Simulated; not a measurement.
# Ba4Bi4Zn2, PBE: a self-consistent calculation at fixed positions

Program: an electronic-structure code (development build), plane waves with its own PAW datasets. The cell is strained, with displaced atoms. It was generated, and needn't be a real material.

## Input

Lengths are in Å, energies in eV and positions fractional. Keys for the starting density, mixing and convergence are left out.

```yaml
crystal:
  lattice:
    - [-0.013912, 0.003002, 6.903329]
    - [6.980419, -3.543537, 3.436067]
    - [7.024435, 3.602773, -3.464179]
  atoms:
    - { symbol: Ba, position: [0.268995, 0.08338, 0.668228] }
    - { symbol: Ba, position: [0.70114, 0.94673, 0.348066] }
    - { symbol: Ba, position: [0.202711, 0.660055, 0.076095] }
    - { symbol: Ba, position: [0.798607, 0.335631, 0.933373] }
    - { symbol: Bi, position: [0.2974, 0.817711, 0.420219] }
    - { symbol: Bi, position: [0.70773, 0.158506, 0.603869] }
    - { symbol: Bi, position: [0.219581, 0.38006, 0.817638] }
    - { symbol: Bi, position: [0.761837, 0.597288, 0.15872] }
    - { symbol: Zn, position: [0.278761, 0.484303, 0.523864] }
    - { symbol: Zn, position: [0.748513, 0.512404, 0.485262] }
kpoints:
  mp_grid: { grid: [4, 3, 3], shift: [0.5, 0.5, 0.0] }
magnetization:
  spin_polarized: false
scf:
  occupations: { method: fermi_dirac }
  lower_state_search: "off"
hamiltonian:
  pseudopotentials: { kind: paw }
  xc: pbe
basis:
  ecutwfc: 420
```

## Result

- Free energy: -80029.1408 eV per cell, -8002.9141 eV per atom (its zero depends on the PAW datasets)
- Energy extrapolated to zero smearing: -80029.1269 eV per cell
- Valence electrons: 124
- k-points at the start of the run: 18
- Spin: not polarised

Electrons near each atom are the smooth valence density's integral over a sphere (radii in Å: Ba 1.40, Bi 1.40, Zn 1.40). The spheres may overlap, only waves up to 11 Å⁻¹ are summed, and the values aren't ionic charges.

| Atom | Electrons |
|---|---|
| Ba 1 | 7.43 |
| Ba 2 | 7.38 |
| Ba 3 | 7.38 |
| Ba 4 | 7.39 |
| Bi 5 | 13.01 |
| Bi 6 | 13.03 |
| Bi 7 | 13.09 |
| Bi 8 | 13.01 |
| Zn 9 | 11.27 |
| Zn 10 | 11.26 |

Long-wave Fourier components of the smooth valence density, as its integral over the cell times exp(-iG·r), in electrons:

| h k l | d, Å | Re | Im |
|---|---|---|---|
| 0 1 1 | 7.002 | 25.3 | 0.72 |
| 0 0 1 | 6.389 | -25.4 | 3.21 |
| 0 1 0 | 6.346 | -23.6 | -2.11 |
| 1 0 -1 | 6.202 | -2.25 | 0.27 |
| 1 1 0 | 6.182 | 0.68 | -1.29 |
| 1 0 0 | 4.968 | -4.29 | 0.18 |
| 1 1 -1 | 4.964 | 2.27 | -0.52 |
| 1 0 -2 | 4.066 | -16.5 | 1.39 |
| 1 1 1 | 4.058 | -22.0 | -4.15 |
| 1 -1 -1 | 4.046 | 19.0 | -4.48 |
| 1 2 0 | 4.033 | 22.0 | 7.29 |
| 0 1 2 | 3.924 | -16.3 | 7.35 |
| 0 2 1 | 3.894 | -20.5 | -2.46 |
| 1 -1 -2 | 3.874 | -4.81 | -0.14 |

This state isn't known to be the ground state.
